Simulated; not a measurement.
# Cu8Br8, PBE: a self-consistent calculation at fixed positions

Program: an electronic-structure code (development build), plane waves with its own PAW datasets. The cell is strained, with displaced atoms. It was generated, and needn't be a real material.

## Input

Lengths are in Å, energies in eV and positions fractional. Keys for the starting density, mixing and convergence are left out.

```yaml
crystal:
  lattice:
    - [3.681621, 6.740045, 0.050728]
    - [-4.176837, 7.025958, -0.171205]
    - [0.182029, -0.057051, 6.340872]
  atoms:
    - { symbol: Cu, position: [0.190788, 0.172032, 0.9788] }
    - { symbol: Cu, position: [0.136657, 0.698715, 0.983444] }
    - { symbol: Cu, position: [0.683902, 0.154051, 0.997297] }
    - { symbol: Cu, position: [0.659822, 0.654359, 0.022968] }
    - { symbol: Cu, position: [0.315621, 0.328615, 0.510444] }
    - { symbol: Cu, position: [0.329613, 0.838671, 0.474819] }
    - { symbol: Cu, position: [0.822096, 0.335274, 0.50272] }
    - { symbol: Cu, position: [0.844129, 0.827643, 0.551659] }
    - { symbol: Br, position: [0.160244, 0.160994, 0.383496] }
    - { symbol: Br, position: [0.170401, 0.686234, 0.402071] }
    - { symbol: Br, position: [0.680241, 0.162115, 0.388634] }
    - { symbol: Br, position: [0.676229, 0.645729, 0.362776] }
    - { symbol: Br, position: [0.326886, 0.32215, 0.870495] }
    - { symbol: Br, position: [0.316938, 0.845707, 0.888046] }
    - { symbol: Br, position: [0.811219, 0.364286, 0.894625] }
    - { symbol: Br, position: [0.819514, 0.859045, 0.882981] }
kpoints:
  mp_grid: { grid: [3, 3, 3], shift: [0.0, 0.0, 0.5] }
magnetization:
  spin_polarized: false
scf:
  occupations: { method: fermi_dirac }
  lower_state_search: "off"
hamiltonian:
  pseudopotentials: { kind: paw }
  xc: pbe
basis:
  ecutwfc: 420
```

## Result

- Free energy: -75267.9532 eV per cell, -4704.2471 eV per atom (its zero depends on the PAW datasets)
- Energy extrapolated to zero smearing: -75267.9527 eV per cell
- Valence electrons: 208
- k-points at the start of the run: 14
- Spin: not polarised

Electrons near each atom are the smooth valence density's integral over a sphere (radii in Å: Cu 1.40, Br 1.40). The spheres may overlap, only waves up to 11 Å⁻¹ are summed, and the values aren't ionic charges.

| Atom | Electrons |
|---|---|
| Cu 1 | 18.77 |
| Cu 2 | 18.59 |
| Cu 3 | 18.69 |
| Cu 4 | 18.94 |
| Cu 5 | 18.56 |
| Cu 6 | 18.75 |
| Cu 7 | 18.70 |
| Cu 8 | 18.77 |
| Br 9 | 6.27 |
| Br 10 | 6.32 |
| Br 11 | 6.26 |
| Br 12 | 6.38 |
| Br 13 | 6.43 |
| Br 14 | 6.26 |
| Br 15 | 6.35 |
| Br 16 | 6.64 |

Long-wave Fourier components of the smooth valence density, as the integral over the cell of the density times exp(-iG·r), in electrons:

| h k l | d, Å | Re | Im |
|---|---|---|---|
| 0 1 0 | 7.025 | 3.96 | 0.80 |
| 1 1 0 | 6.869 | 0.50 | -1.41 |
| 1 0 0 | 6.605 | 3.80 | 0.74 |
| 0 0 1 | 6.333 | 0.72 | 6.32 |
| 0 1 -1 | 4.845 | 1.28 | -0.66 |
| 1 1 -1 | 4.690 | 10.8 | 5.98 |
| 1 0 1 | 4.666 | -0.85 | 10.2 |
| 1 1 1 | 4.622 | -12.7 | -3.58 |
| 0 1 1 | 4.574 | 4.62 | 4.87 |
| 1 0 -1 | 4.482 | -1.53 | -2.92 |
| 1 2 0 | 4.083 | 0.49 | 16.4 |
| 1 -1 0 | 3.917 | 1.40 | -10.1 |
| 2 1 0 | 3.836 | 0.04 | 20.2 |
| 0 2 0 | 3.512 | -75.2 | 2.95 |

This state isn't known to be the ground state.
